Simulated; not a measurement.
# Cu2Y2Co2, r2SCAN: a self-consistent calculation at fixed positions

Program: an electronic-structure code (development build), plane waves with its own PAW datasets. The cell is a known structure type with other elements put in, at an estimated volume. It was generated, and needn't be a real material.

## Input

Lengths are in Å, energies in eV and positions fractional. Keys for the starting density, mixing and convergence are left out.

```yaml
crystal:
  lattice:
    - [4.006475, 0.0, 0.0]
    - [-2.003237, 3.469711, 0.0]
    - [0.0, 0.0, 7.195617]
  atoms:
    - { symbol: Cu, position: [0.3333, 0.6667, 0.25] }
    - { symbol: Cu, position: [0.6666, 0.3333, 0.75] }
    - { symbol: "Y", position: [0.0, 0.0, 0.0] }
    - { symbol: "Y", position: [0.0, 0.0, 0.5] }
    - { symbol: Co, position: [0.3333, 0.6667, 0.75] }
    - { symbol: Co, position: [0.6666, 0.3333, 0.25] }
kpoints:
  mp_grid: { grid: [5, 5, 3], shift: [0.0, 0.0, 0.0] }
magnetization:
  spin_polarized: false
scf:
  occupations: { method: fermi_dirac }
  lower_state_search: "off"
hamiltonian:
  pseudopotentials: { kind: paw }
  xc: r2scan
basis:
  ecutwfc: 500
```

## Result

- Free energy: -31244.7751 eV per cell, -5207.4625 eV per atom (its zero depends on the PAW datasets)
- Energy extrapolated to zero smearing: -31244.6893 eV per cell
- Valence electrons: 94
- k-points at the start of the run: 18
- Spin: not polarised

Electrons near each atom are the smooth valence density's integral over a sphere (radii in Å: Cu 1.40, Y 1.40, Co 1.39). The spheres may overlap, only waves up to 11 Å⁻¹ are summed, and the values aren't ionic charges.

| Atom | Electrons |
|---|---|
| Cu 1 | 18.94 |
| Cu 2 | 18.94 |
| Y 3 | 8.95 |
| Y 4 | 8.95 |
| Co 5 | 16.87 |
| Co 6 | 16.87 |

Long-wave Fourier components of the smooth valence density, as its integral over the cell times exp(-iG·r), in electrons:

| h k l | d, Å | Re | Im |
|---|---|---|---|
| 0 0 2 | 3.598 | -46.2 | 0.00 |
| 0 1 0 | 3.470 | -16.8 | 0.00 |
| 1 -1 0 | 3.470 | -16.8 | -0.01 |
| 1 0 0 | 3.470 | -16.8 | -0.01 |
| 0 1 1 | 3.125 | 3.33 | 0.00 |
| 0 1 -1 | 3.125 | -3.33 | 0.00 |
| 1 0 1 | 3.125 | -3.33 | 0.00 |
| 1 0 -1 | 3.125 | 3.33 | 0.00 |
| 1 -1 1 | 3.125 | 3.33 | 0.00 |
| 1 -1 -1 | 3.125 | -3.33 | 0.00 |
| 0 1 2 | 2.498 | 32.8 | 0.00 |
| 0 1 -2 | 2.498 | 32.8 | 0.00 |
| 1 0 2 | 2.498 | 32.8 | 0.01 |
| 1 0 -2 | 2.498 | 32.8 | 0.01 |

This state isn't known to be the ground state.
